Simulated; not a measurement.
# O6Ba2YRu, PBEsol: a self-consistent calculation at fixed positions

Program: an electronic-structure code (development build), plane waves with its own PAW datasets. The cell is strained, with displaced atoms. It was generated, and needn't be a real material.

## Input

Lengths are in Å, energies in eV and positions fractional. Keys for the starting density, mixing and convergence are left out.

```yaml
crystal:
  lattice:
    - [-0.042362, 4.192899, 4.149041]
    - [4.176614, -0.012435, 4.119115]
    - [4.21232, 4.198679, -0.048141]
  atoms:
    - { symbol: O, position: [0.744343, 0.253378, 0.264538] }
    - { symbol: O, position: [0.257061, 0.739137, 0.27491] }
    - { symbol: O, position: [0.261213, 0.711776, 0.759859] }
    - { symbol: O, position: [0.768225, 0.231942, 0.726148] }
    - { symbol: O, position: [0.275818, 0.244922, 0.740279] }
    - { symbol: O, position: [0.704557, 0.765589, 0.26183] }
    - { symbol: Ba, position: [0.254837, 0.243283, 0.23546] }
    - { symbol: Ba, position: [0.768872, 0.765737, 0.745369] }
    - { symbol: "Y", position: [0.009929, 0.968973, 0.993158] }
    - { symbol: Ru, position: [0.493922, 0.518748, 0.50439] }
kpoints:
  mp_grid: { grid: [4, 4, 4], shift: [0.5, 0.0, 0.0] }
magnetization:
  spin_polarized: false
scf:
  occupations: { method: cold, width: 0.0114 }
  lower_state_search: "off"
hamiltonian:
  pseudopotentials: { kind: paw }
  xc: pbesol
basis:
  ecutwfc: 420
```

## Result

- Free energy: -24710.6262 eV per cell, -2471.0626 eV per atom (its zero depends on the PAW datasets)
- Energy extrapolated to zero smearing: -24710.6260 eV per cell
- Valence electrons: 83
- k-points at the start of the run: 32
- Spin: not polarised

Electrons near each atom are the smooth valence density's integral over a sphere (radii in Å: O 0.95, Ba 1.40, Y 1.40, Ru 1.40). The spheres may overlap, only waves up to 11 Å⁻¹ are summed, and the values aren't ionic charges.

| Atom | Electrons |
|---|---|
| O 1 | 5.56 |
| O 2 | 5.64 |
| O 3 | 5.72 |
| O 4 | 5.63 |
| O 5 | 5.60 |
| O 6 | 5.69 |
| Ba 7 | 7.37 |
| Ba 8 | 7.38 |
| Y 9 | 9.38 |
| Ru 10 | 15.64 |

Long-wave Fourier components of the smooth valence density, as its integral over the cell times exp(-iG·r), in electrons:

| h k l | d, Å | Re | Im |
|---|---|---|---|
| 0 0 1 | 4.875 | -6.98 | 0.74 |
| 1 0 0 | 4.866 | -6.86 | -1.13 |
| 0 1 0 | 4.819 | -4.40 | 2.67 |
| 1 1 1 | 4.800 | -10.2 | 2.65 |
| 0 1 1 | 4.215 | 18.1 | -0.22 |
| 1 0 1 | 4.202 | 18.5 | 0.60 |
| 1 1 0 | 4.158 | 18.6 | 1.91 |
| 1 0 -1 | 2.988 | 12.6 | -2.66 |
| 1 -1 0 | 2.978 | 12.0 | 3.25 |
| 1 1 2 | 2.973 | 12.5 | 0.65 |
| 0 1 -1 | 2.962 | 12.1 | 0.41 |
| 2 1 1 | 2.949 | 12.5 | -0.90 |
| 1 2 1 | 2.933 | 11.5 | -0.74 |
| 1 -1 -1 | 2.551 | -3.02 | -3.40 |

This state isn't known to be the ground state.
